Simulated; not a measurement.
# O8H4As2Cs2, r2SCAN: a self-consistent calculation at fixed positions

Program: an electronic-structure code (development build), plane waves with its own PAW datasets. The cell is a known structure type with other elements put in, at an estimated volume. It was generated, and needn't be a real material.

## Input

Lengths are in Å, energies in eV and positions fractional. Keys for the starting density, mixing and convergence are left out.

```yaml
crystal:
  lattice:
    - [7.932773, 0.0, 0.0]
    - [0.0, 6.399759, 0.0]
    - [-1.490082, 0.0, 4.660604]
  atoms:
    - { symbol: O, position: [0.3222, 0.75, 0.8447] }
    - { symbol: O, position: [0.6778, 0.25, 0.1553] }
    - { symbol: H, position: [0.348, 0.75, 0.195] }
    - { symbol: H, position: [0.652, 0.25, 0.805] }
    - { symbol: As, position: [0.237, 0.75, 0.5293] }
    - { symbol: As, position: [0.763, 0.25, 0.4707] }
    - { symbol: O, position: [0.3898, 0.75, 0.3874] }
    - { symbol: O, position: [0.6102, 0.25, 0.6126] }
    - { symbol: H, position: [0.0, 0.5, 0.5] }
    - { symbol: H, position: [0.0, 0.0, 0.5] }
    - { symbol: O, position: [0.1266, 0.554, 0.4178] }
    - { symbol: O, position: [0.8734, 0.054, 0.5822] }
    - { symbol: O, position: [0.8734, 0.446, 0.5822] }
    - { symbol: O, position: [0.1266, 0.946, 0.4178] }
    - { symbol: Cs, position: [0.26569, 0.25, 0.0354] }
    - { symbol: Cs, position: [0.73431, 0.75, 0.9646] }
kpoints:
  mp_grid: { grid: [3, 3, 4], shift: [0.0, 0.0, 0.0] }
magnetization:
  spin_polarized: false
scf:
  occupations: { method: fermi_dirac, width: 0.0333 }
  lower_state_search: "off"
hamiltonian:
  pseudopotentials: { kind: paw }
  xc: r2scan
basis:
  ecutwfc: 500
```

## Result

- Free energy: -25709.8698 eV per cell, -1606.8669 eV per atom (its zero depends on the PAW datasets)
- Energy extrapolated to zero smearing: -25709.8698 eV per cell
- Valence electrons: 100
- k-points at the start of the run: 14
- Spin: not polarised

Electrons near each atom are the smooth valence density's integral over a sphere (radii in Å: O 0.95, H 0.66, As 1.40, Cs 1.40). The spheres may overlap, only waves up to 11 Å⁻¹ are summed, and the values aren't ionic charges.

| Atom | Electrons |
|---|---|
| O 1 | 6.13 |
| O 2 | 6.13 |
| H 3 | 1.27 |
| H 4 | 1.27 |
| As 5 | 19.79 |
| As 6 | 19.79 |
| O 7 | 6.23 |
| O 8 | 6.23 |
| H 9 | 0.75 |
| H 10 | 0.75 |
| O 11 | 6.09 |
| O 12 | 6.09 |
| O 13 | 6.09 |
| O 14 | 6.09 |
| Cs 15 | 6.68 |
| Cs 16 | 6.68 |

Long-wave Fourier components of the smooth valence density, as its integral over the cell times exp(-iG·r), in electrons:

| h k l | d, Å | Re | Im |
|---|---|---|---|
| 1 0 0 | 7.556 | 3.73 | 0.00 |
| 1 1 0 | 4.883 | 36.5 | 0.00 |
| 1 -1 0 | 4.883 | -36.5 | 0.00 |
| 0 0 1 | 4.661 | -35.0 | 0.00 |
| 1 0 -1 | 4.649 | -11.2 | 0.00 |
| 2 0 0 | 3.778 | -34.5 | 0.00 |
| 0 1 1 | 3.768 | -3.39 | 0.00 |
| 0 1 -1 | 3.768 | 3.39 | 0.00 |
| 1 1 -1 | 3.762 | -33.9 | 0.00 |
| 1 -1 -1 | 3.762 | 33.9 | 0.00 |
| 1 0 1 | 3.517 | -14.9 | 0.00 |
| 2 0 -1 | 3.503 | 15.5 | 0.00 |
| 2 1 0 | 3.253 | -6.97 | 0.00 |
| 2 -1 0 | 3.253 | 6.97 | 0.00 |

This state isn't known to be the ground state.
